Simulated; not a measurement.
# Ag2Li2O8Ga, a composed functional: a self-consistent calculation at fixed positions

Program: an electronic-structure code (development build), plane waves with its own PAW datasets. The cell is disordered. It was generated, and needn't be a real material.

## Input

Lengths are in Å, energies in eV and positions fractional. Keys for the starting density, mixing and convergence are left out.

```yaml
crystal:
  lattice:
    - [5.897896, 0.884494, 0.702302]
    - [0.188307, 4.013253, -4.124246]
    - [0.173963, 1.791439, 4.639849]
  atoms:
    - { symbol: Ag, position: [0.387201, 0.579408, 0.274964] }
    - { symbol: Ag, position: [0.741078, 0.870646, 0.509214] }
    - { symbol: Li, position: [0.196344, 0.58246, 0.820095] }
    - { symbol: Li, position: [0.744906, 0.640107, 0.88779] }
    - { symbol: O, position: [0.022903, 0.492602, 0.205405] }
    - { symbol: O, position: [0.098831, 0.90242, 0.63738] }
    - { symbol: O, position: [0.537253, 0.10768, 0.321524] }
    - { symbol: O, position: [0.969292, 0.270556, 0.776061] }
    - { symbol: O, position: [0.256668, 0.199969, 0.279561] }
    - { symbol: O, position: [0.757558, 0.383368, 0.139457] }
    - { symbol: O, position: [0.423081, 0.144447, 0.901183] }
    - { symbol: O, position: [0.275807, 0.145094, 0.611691] }
    - { symbol: Ga, position: [0.95556, 0.050943, 0.123165] }
kpoints:
  mp_grid: { grid: [3, 4, 4], shift: [0.5, 0.5, 0.0] }
magnetization:
  spin_polarized: false
scf:
  occupations: { method: fermi_dirac }
  lower_state_search: "off"
hamiltonian:
  pseudopotentials: { kind: paw }
  xc: { exchange: { pbe: 0.67, rpw86: 0.33 }, correlation: pbe }
basis:
  ecutwfc: 420
```

## Result

- Free energy: -23942.9973 eV per cell, -1841.7690 eV per atom (its zero depends on the PAW datasets)
- Energy extrapolated to zero smearing: -23942.8914 eV per cell
- Valence electrons: 105
- k-points at the start of the run: 24
- Spin: not polarised

Electrons near each atom are the smooth valence density's integral over a sphere (radii in Å: Ag 1.40, Li 1.40, O 0.95, Ga 1.40). The spheres may overlap, only waves up to 11 Å⁻¹ are summed, and the values aren't ionic charges.

| Atom | Electrons |
|---|---|
| Ag 1 | 17.98 |
| Ag 2 | 17.97 |
| Li 3 | 2.69 |
| Li 4 | 2.63 |
| O 5 | 5.40 |
| O 6 | 5.44 |
| O 7 | 5.36 |
| O 8 | 5.39 |
| O 9 | 5.40 |
| O 10 | 5.42 |
| O 11 | 5.35 |
| O 12 | 5.33 |
| Ga 13 | 11.87 |

Long-wave Fourier components of the smooth valence density, as its integral over the cell times exp(-iG·r), in electrons:

| h k l | d, Å | Re | Im |
|---|---|---|---|
| 1 0 0 | 5.823 | 2.39 | -0.43 |
| 0 1 0 | 5.178 | 10.8 | -3.92 |
| 0 1 -1 | 4.434 | -11.3 | -29.6 |
| 0 0 1 | 4.394 | -8.37 | -21.8 |
| 1 1 0 | 4.191 | -1.10 | 7.20 |
| 1 0 1 | 3.998 | 5.80 | 6.09 |
| 1 -1 1 | 3.740 | 3.86 | -9.80 |
| 1 -1 0 | 3.612 | 17.2 | 14.7 |
| 1 1 -1 | 3.348 | 7.53 | 2.49 |
| 1 0 -1 | 3.162 | 10.2 | -10.9 |
| 2 0 0 | 2.911 | -2.69 | 14.1 |
| 0 2 -1 | 2.834 | 18.6 | 2.99 |
| 0 1 1 | 2.803 | -9.47 | -2.22 |
| 1 1 1 | 2.793 | 16.9 | -21.0 |

This state isn't known to be the ground state.
